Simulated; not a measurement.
# O4Bi2Al2, PBE: a self-consistent calculation at fixed positions

Program: an electronic-structure code (development build), plane waves with its own PAW datasets. The cell is a known structure type with other elements put in, then strained and with its atoms displaced. It was generated, and needn't be a real material.

## Input

Lengths are in Å, energies in eV and positions fractional. Keys for the starting density, mixing and convergence are left out.

```yaml
crystal:
  lattice:
    - [2.788299, 4.829158, -0.010439]
    - [-2.77842, 4.823455, -0.007462]
    - [-2.784271, 1.597033, 4.810724]
  atoms:
    - { symbol: O, position: [0.485846, 0.534096, 0.967075] }
    - { symbol: O, position: [0.983944, 0.510121, 0.009592] }
    - { symbol: O, position: [0.506142, 0.970797, 0.060529] }
    - { symbol: O, position: [0.487193, 0.999051, 0.492304] }
    - { symbol: Bi, position: [0.18412, 0.724757, 0.39109] }
    - { symbol: Bi, position: [0.874851, 0.251538, 0.61961] }
    - { symbol: Al, position: [0.344208, 0.248051, 0.137262] }
    - { symbol: Al, position: [0.650698, 0.758053, 0.883786] }
kpoints:
  mp_grid: { grid: [4, 5, 4], shift: [0.5, 0.0, 0.5] }
magnetization:
  spin_polarized: false
scf:
  occupations: { method: methfessel_paxton, width: 0.07 }
  lower_state_search: "off"
hamiltonian:
  pseudopotentials: { kind: paw }
  xc: pbe
basis:
  ecutwfc: 420
```

## Result

- Free energy: -28139.9980 eV per cell, -3517.4997 eV per atom (its zero depends on the PAW datasets)
- Energy extrapolated to zero smearing: -28139.9978 eV per cell
- Valence electrons: 60
- k-points at the start of the run: 40
- Spin: not polarised

Electrons near each atom are the smooth valence density's integral over a sphere (radii in Å: O 0.95, Bi 1.40, Al 1.40). The spheres may overlap, only waves up to 11 Å⁻¹ are summed, and the values aren't ionic charges.

| Atom | Electrons |
|---|---|
| O 1 | 5.67 |
| O 2 | 5.96 |
| O 3 | 5.82 |
| O 4 | 5.73 |
| Bi 5 | 12.57 |
| Bi 6 | 12.58 |
| Al 7 | 5.03 |
| Al 8 | 4.81 |

Long-wave Fourier components of the smooth valence density, as its integral over the cell times exp(-iG·r), in electrons:

| h k l | d, Å | Re | Im |
|---|---|---|---|
| 0 0 1 | 4.812 | -4.35 | -1.09 |
| 1 1 0 | 4.582 | 3.75 | -4.00 |
| 1 0 0 | 4.574 | -0.31 | -2.42 |
| 0 1 1 | 4.569 | 2.87 | 0.13 |
| 1 0 -1 | 4.017 | 2.97 | -0.48 |
| 0 1 0 | 4.009 | -1.61 | 2.27 |
| 1 1 1 | 4.005 | -3.70 | 2.99 |
| 1 1 -1 | 2.896 | -15.5 | -2.92 |
| 0 1 2 | 2.887 | -16.4 | -2.04 |
| 1 0 1 | 2.887 | -14.2 | 4.50 |
| 2 1 0 | 2.788 | 13.6 | -3.27 |
| 1 -1 -1 | 2.783 | 14.2 | -4.27 |
| 1 2 1 | 2.783 | 15.0 | 0.02 |
| 1 0 -2 | 2.481 | -15.7 | 0.74 |

This state isn't known to be the ground state.
